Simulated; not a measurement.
# Mo2Se2H2, a composed functional: a self-consistent calculation at fixed positions

Program: an electronic-structure code (development build), plane waves with its own PAW datasets. The cell is a known structure type with other elements put in, then strained and with its atoms displaced. It was generated, and needn't be a real material.

## Input

Lengths are in Å, energies in eV and positions fractional. Keys for the starting density, mixing and convergence are left out.

```yaml
crystal:
  lattice:
    - [-6.535157, 0.018921, 0.050037]
    - [-0.013776, -2.966041, 2.926072]
    - [-0.031042, 2.999728, 2.960391]
  atoms:
    - { symbol: Mo, position: [0.503533, 0.498467, 0.479458] }
    - { symbol: Mo, position: [0.997713, 0.489511, 0.484693] }
    - { symbol: Se, position: [0.247139, 0.469678, 0.996401] }
    - { symbol: Se, position: [0.755057, 0.985871, 0.476378] }
    - { symbol: H, position: [0.753041, 0.981636, 0.129329] }
    - { symbol: H, position: [0.254665, 0.131411, 0.978944] }
kpoints:
  mp_grid: { grid: [2, 3, 3], shift: [0, 0, 0] }
magnetization:
  spin_polarized: false
scf:
  occupations: { method: fermi_dirac }
hamiltonian:
  pseudopotentials: { kind: paw }
  xc:
    exchange: pbe
    correlation: pbe
    exx: { coeff: 0.48, omega: 0.149 }
basis:
  ecutwfc: 420
```

## Result

The hybrid ran on the mesh above. Its free energy and density were then corrected to a 3×4×4 mesh, by adding the change that a PBE run showed between the two meshes.

- Free energy: -20888.8130 eV per cell, -3481.4688 eV per atom (its zero depends on the PAW datasets)
- Valence electrons: 62
- k-points at the start of the run: 10
- Spin: not polarised

Electrons near each atom are the smooth valence density's integral over a sphere (radii in Å: Mo 1.40, Se 1.40, H 0.66). The spheres may overlap, only waves up to 11 Å⁻¹ are summed, and the values aren't ionic charges.

| Atom | Electrons |
|---|---|
| Mo 1 | 12.37 |
| Mo 2 | 12.42 |
| Se 3 | 15.40 |
| Se 4 | 15.39 |
| H 5 | 0.72 |
| H 6 | 0.76 |

Long-wave Fourier components of the smooth valence density, as its integral over the cell times exp(-iG·r), in electrons:

| h k l | d, Å | Re | Im |
|---|---|---|---|
| 1 0 0 | 6.535 | 0.72 | 0.45 |
| 0 0 1 | 4.214 | -18.7 | -4.33 |
| 0 1 0 | 4.166 | -18.6 | -2.51 |
| 1 0 1 | 3.566 | 2.47 | -24.1 |
| 1 1 0 | 3.524 | -3.73 | 22.8 |
| 1 0 -1 | 3.518 | -2.87 | -24.3 |
| 1 -1 0 | 3.502 | 4.07 | 23.7 |
| 2 0 0 | 3.267 | -7.39 | 0.25 |
| 0 1 -1 | 2.983 | -5.52 | -2.33 |
| 0 1 1 | 2.943 | -5.05 | -3.48 |
| 1 -1 1 | 2.719 | 2.90 | -0.46 |
| 1 1 -1 | 2.708 | -3.81 | 0.77 |
| 1 1 1 | 2.699 | -0.28 | 0.39 |
| 1 -1 -1 | 2.668 | -0.74 | 0.28 |

This state isn't known to be the ground state.
